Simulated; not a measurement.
# Mn2P2Y, r2SCAN +U: a self-consistent calculation at fixed positions

Program: an electronic-structure code (development build), plane waves with its own PAW datasets. The cell is a known structure type with other elements put in, then strained and with its atoms displaced. It was generated, and needn't be a real material.

## Input

Lengths are in Å, energies in eV and positions fractional. Keys for the starting density, mixing and convergence are left out.

```yaml
crystal:
  lattice:
    - [1.98836, 3.457462, -0.010898]
    - [-1.982076, 3.453834, 0.003865]
    - [-0.024994, -0.006874, 6.755611]
  atoms:
    - { symbol: Mn, position: [0.355616, 0.381142, 0.611466] }
    - { symbol: Mn, position: [0.620034, 0.706851, 0.347335] }
    - { symbol: P, position: [0.32751, 0.31378, 0.306349] }
    - { symbol: P, position: [0.692835, 0.665699, 0.76177] }
    - { symbol: "Y", position: [0.014306, 0.988092, 0.014966] }
kpoints:
  mp_grid: { grid: [5, 5, 3], shift: [0.5, 0.5, 0.5] }
magnetization:
  spin_polarized: false
scf:
  occupations: { method: gaussian, width: 0.0424 }
  lower_state_search: "off"
hamiltonian:
  pseudopotentials: { kind: paw }
  xc: r2scan
  hubbard:
    projectors: all-electron-ortho-atomic
    sites: [{ species: Mn, l: d, u_eff: 5.28 }]
basis:
  ecutwfc: 500
```

## Result

- Free energy: -13179.1059 eV per cell, -2635.8212 eV per atom (its zero depends on the PAW datasets)
- Energy extrapolated to zero smearing: -13179.1049 eV per cell
- Valence electrons: 51
- k-points at the start of the run: 38
- Spin: not polarised

Electrons near each atom are the smooth valence density's integral over a sphere (radii in Å: Mn 1.40, P 1.39, Y 1.40). The spheres may overlap, only waves up to 11 Å⁻¹ are summed, and the values aren't ionic charges.

| Atom | Electrons |
|---|---|
| Mn 1 | 14.64 |
| Mn 2 | 14.69 |
| P 3 | 5.28 |
| P 4 | 4.69 |
| Y 5 | 8.79 |

Eigenvalues of the Hubbard occupation matrices (for one spin):

- Mn 1 3d: 0.09 0.12 0.81 0.94 0.95
- Mn 2 3d: 0.10 0.10 0.85 0.92 0.93

Long-wave Fourier components of the smooth valence density, as its integral over the cell times exp(-iG·r), in electrons:

| h k l | d, Å | Re | Im |
|---|---|---|---|
| 0 0 1 | 6.755 | -10.5 | -2.98 |
| 1 1 0 | 3.456 | -3.17 | 1.12 |
| 1 0 0 | 3.445 | -11.1 | -1.53 |
| 0 1 0 | 3.440 | -7.38 | 3.50 |
| 0 0 2 | 3.378 | -0.29 | 0.23 |
| 1 1 -1 | 3.079 | 20.7 | -6.34 |
| 1 0 -1 | 3.079 | 7.11 | 0.68 |
| 1 1 1 | 3.074 | -2.53 | -0.52 |
| 0 1 1 | 3.072 | 22.8 | -2.57 |
| 1 0 1 | 3.060 | 22.8 | 4.27 |
| 0 1 -1 | 3.059 | 3.28 | 4.29 |
| 1 0 -2 | 2.421 | 18.2 | -2.06 |
| 1 1 -2 | 2.418 | -9.65 | 8.77 |
| 0 1 2 | 2.417 | -9.20 | -0.73 |

This state isn't known to be the ground state.
